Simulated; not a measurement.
# Bi2SbSiO8, r2SCAN: a self-consistent calculation at fixed positions

Program: an electronic-structure code (development build), plane waves with its own PAW datasets. The cell is a crystal's, with a point defect. It was generated, and needn't be a real material.

## Input

Lengths are in Å, energies in eV and positions fractional. Keys for the starting density, mixing and convergence are left out.

```yaml
crystal:
  lattice:
    - [-0.002597, 4.700923, 0.006202]
    - [5.248491, -0.002902, 0.00244]
    - [-1.531327, 2.34393, -5.587393]
  atoms:
    - { symbol: Bi, position: [0.749897, 0.723903, 0.495618] }
    - { symbol: Bi, position: [0.263548, 0.234701, 0.508193] }
    - { symbol: Sb, position: [0.004256, 0.034877, 0.051105] }
    - { symbol: Si, position: [0.502978, 0.503714, 0.969167] }
    - { symbol: O, position: [0.034154, 0.970267, 0.698888] }
    - { symbol: O, position: [0.1561, 0.515484, 0.313946] }
    - { symbol: O, position: [0.007831, 0.014075, 0.313856] }
    - { symbol: O, position: [0.838363, 0.494426, 0.703913] }
    - { symbol: O, position: [0.364246, 0.155449, 0.83614] }
    - { symbol: O, position: [0.742861, 0.385607, 0.138816] }
    - { symbol: O, position: [0.728801, 0.804743, 0.091284] }
    - { symbol: O, position: [0.288207, 0.752104, 0.858624] }
kpoints:
  mp_grid: { grid: [4, 4, 3], shift: [0.5, 0.5, 0.0] }
magnetization:
  spin_polarized: false
scf:
  occupations: { method: methfessel_paxton, width: 0.0356 }
  lower_state_search: "off"
hamiltonian:
  pseudopotentials: { kind: paw }
  xc: r2scan
basis:
  ecutwfc: 500
```

## Result

- Free energy: -36499.1926 eV per cell, -3041.5994 eV per atom (its zero depends on the PAW datasets)
- Energy extrapolated to zero smearing: -36499.1924 eV per cell
- Valence electrons: 97
- k-points at the start of the run: 24
- Spin: not polarised

Electrons near each atom are the smooth valence density's integral over a sphere (radii in Å: Bi 1.40, Sb 1.40, Si 1.40, O 0.95). The spheres may overlap, only waves up to 11 Å⁻¹ are summed, and the values aren't ionic charges.

| Atom | Electrons |
|---|---|
| Bi 1 | 12.94 |
| Bi 2 | 12.87 |
| Sb 3 | 15.23 |
| Si 4 | 3.87 |
| O 5 | 5.75 |
| O 6 | 5.77 |
| O 7 | 6.07 |
| O 8 | 5.84 |
| O 9 | 5.76 |
| O 10 | 5.71 |
| O 11 | 5.88 |
| O 12 | 5.81 |

Long-wave Fourier components of the smooth valence density, as its integral over the cell times exp(-iG·r), in electrons:

| h k l | d, Å | Re | Im |
|---|---|---|---|
| 0 0 1 | 5.590 | -2.75 | -0.89 |
| 0 1 0 | 5.062 | 9.26 | 0.81 |
| 0 1 -1 | 4.371 | 10.4 | -0.29 |
| 1 0 0 | 4.338 | 18.7 | -0.03 |
| 1 0 1 | 4.329 | 8.11 | -4.05 |
| 1 -1 1 | 3.473 | 2.03 | -2.47 |
| 1 1 0 | 3.471 | -3.70 | -7.70 |
| 0 1 1 | 3.338 | 7.61 | 1.70 |
| 1 -1 0 | 3.141 | 27.1 | -7.82 |
| 1 1 1 | 3.133 | 27.1 | -5.83 |
| 1 0 -1 | 2.924 | -5.50 | 8.40 |
| 1 0 2 | 2.917 | 15.1 | -3.52 |
| 0 0 2 | 2.795 | 6.76 | -3.82 |
| 1 1 -1 | 2.794 | 15.2 | 0.55 |

This state isn't known to be the ground state.
